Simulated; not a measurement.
# Hg2In4, PBE: a self-consistent calculation at fixed positions

Program: an electronic-structure code (development build), plane waves with its own PAW datasets. The cell is a known structure type with other elements put in, at an estimated volume. It was generated, and needn't be a real material.

## Input

Lengths are in Å, energies in eV and positions fractional. Keys for the starting density, mixing and convergence are left out.

```yaml
crystal:
  lattice:
    - [0.0, 0.0, 5.913034]
    - [3.677914, -3.677914, 2.956517]
    - [3.677914, 3.677914, -2.956517]
  atoms:
    - { symbol: Hg, position: [0.25, 0.0, 0.0] }
    - { symbol: Hg, position: [0.75, 0.0, 0.0] }
    - { symbol: In, position: [0.6581, 0.5, 0.8162] }
    - { symbol: In, position: [0.1581, 0.1838, 0.5] }
    - { symbol: In, position: [0.3419, 0.5, 0.1838] }
    - { symbol: In, position: [0.8419, 0.8162, 0.5] }
kpoints:
  mp_grid: { grid: [4, 4, 4], shift: [0.0, 0.0, 0.0] }
magnetization:
  spin_polarized: false
scf:
  occupations: { method: gaussian, width: 0.1887 }
  lower_state_search: "off"
hamiltonian:
  pseudopotentials: { kind: paw }
  xc: pbe
basis:
  ecutwfc: 420
```

## Result

- Free energy: -50018.0280 eV per cell, -8336.3380 eV per atom (its zero depends on the PAW datasets)
- Energy extrapolated to zero smearing: -50018.0025 eV per cell
- Valence electrons: 92
- k-points at the start of the run: 13
- Spin: not polarised

Electrons near each atom are the smooth valence density's integral over a sphere (radii in Å: Hg 1.40, In 1.40). The spheres may overlap, only waves up to 11 Å⁻¹ are summed, and the values aren't ionic charges.

| Atom | Electrons |
|---|---|
| Hg 1 | 18.62 |
| Hg 2 | 18.62 |
| In 3 | 11.33 |
| In 4 | 11.33 |
| In 5 | 11.33 |
| In 6 | 11.33 |

Long-wave Fourier components of the smooth valence density, as its integral over the cell times exp(-iG·r), in electrons:

| h k l | d, Å | Re | Im |
|---|---|---|---|
| 0 0 1 | 5.201 | 21.1 | 0.00 |
| 0 1 0 | 5.201 | 21.1 | 0.00 |
| 0 1 1 | 3.678 | 14.7 | 0.00 |
| 0 1 -1 | 3.678 | 14.7 | 0.00 |
| 2 1 -1 | 2.957 | 5.04 | 0.00 |
| 1 0 1 | 2.875 | -22.2 | 0.00 |
| 1 0 -2 | 2.875 | 22.2 | 0.00 |
| 1 1 1 | 2.875 | 22.2 | 0.00 |
| 1 1 -2 | 2.875 | -22.2 | 0.00 |
| 1 2 0 | 2.875 | -22.2 | 0.00 |
| 1 2 -1 | 2.875 | 22.2 | 0.00 |
| 1 -1 0 | 2.875 | 22.2 | 0.00 |
| 1 -1 -1 | 2.875 | -22.2 | 0.00 |
| 0 0 2 | 2.601 | 26.1 | 0.00 |

This state isn't known to be the ground state.
